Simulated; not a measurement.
# Al2Te4Sb, r2SCAN: a self-consistent calculation at fixed positions

Program: an electronic-structure code (development build), plane waves with its own PAW datasets. The cell is a known structure type with other elements put in, then strained and with its atoms displaced. It was generated, and needn't be a real material.

## Input

Lengths are in Å, energies in eV and positions fractional. Keys for the starting density, mixing and convergence are left out.

```yaml
crystal:
  lattice:
    - [-0.136616, 6.025254, 0.162119]
    - [6.144537, -0.136616, 0.008232]
    - [2.995659, 2.780823, -6.123835]
  atoms:
    - { symbol: Al, position: [0.690503, 0.261487, 0.493178] }
    - { symbol: Te, position: [0.373763, 0.407146, 0.724629] }
    - { symbol: Te, position: [0.64793, 0.156071, 0.256942] }
    - { symbol: Te, position: [0.829071, 0.88765, 0.731081] }
    - { symbol: Te, position: [0.116627, 0.588917, 0.245847] }
    - { symbol: Sb, position: [0.999548, 0.036721, 0.985336] }
    - { symbol: Al, position: [0.525961, 0.516762, 0.010637] }
kpoints:
  mp_grid: { grid: [3, 3, 3], shift: [0.5, 0.5, 0.5] }
magnetization:
  spin_polarized: false
scf:
  occupations: { method: cold, width: 0.2112 }
  lower_state_search: "off"
hamiltonian:
  pseudopotentials: { kind: paw }
  xc: r2scan
basis:
  ecutwfc: 500
```

## Result

- Free energy: -35557.7901 eV per cell, -5079.6843 eV per atom (its zero depends on the PAW datasets)
- Energy extrapolated to zero smearing: -35557.7793 eV per cell
- Valence electrons: 85
- k-points at the start of the run: 14
- Spin: not polarised

Electrons near each atom are the smooth valence density's integral over a sphere (radii in Å: Al 1.40, Te 1.40, Sb 1.40). The spheres may overlap, only waves up to 11 Å⁻¹ are summed, and the values aren't ionic charges.

| Atom | Electrons |
|---|---|
| Al 1 | 2.50 |
| Te 2 | 14.23 |
| Te 3 | 14.48 |
| Te 4 | 14.26 |
| Te 5 | 14.18 |
| Sb 6 | 13.16 |
| Al 7 | 2.10 |

Long-wave Fourier components of the smooth valence density, as its integral over the cell times exp(-iG·r), in electrons:

| h k l | d, Å | Re | Im |
|---|---|---|---|
| 0 0 1 | 6.202 | 8.65 | 0.63 |
| 1 0 0 | 5.529 | 9.00 | 5.86 |
| 0 1 0 | 5.513 | 5.30 | -7.04 |
| 0 1 1 | 5.493 | 5.18 | 4.10 |
| 1 0 1 | 5.302 | 12.0 | -5.35 |
| 1 -1 0 | 4.396 | 10.0 | 10.3 |
| 1 1 1 | 4.203 | 10.1 | -6.61 |
| 1 -1 -1 | 3.649 | 13.9 | -41.4 |
| 1 1 0 | 3.546 | 11.8 | 39.3 |
| 1 -1 1 | 3.528 | 3.59 | 44.2 |
| 1 0 -1 | 3.495 | 10.9 | 1.96 |
| 0 1 -1 | 3.437 | 12.8 | -4.07 |
| 0 1 2 | 3.422 | 13.6 | 2.97 |
| 1 1 2 | 3.416 | 15.9 | -39.5 |

This state isn't known to be the ground state.
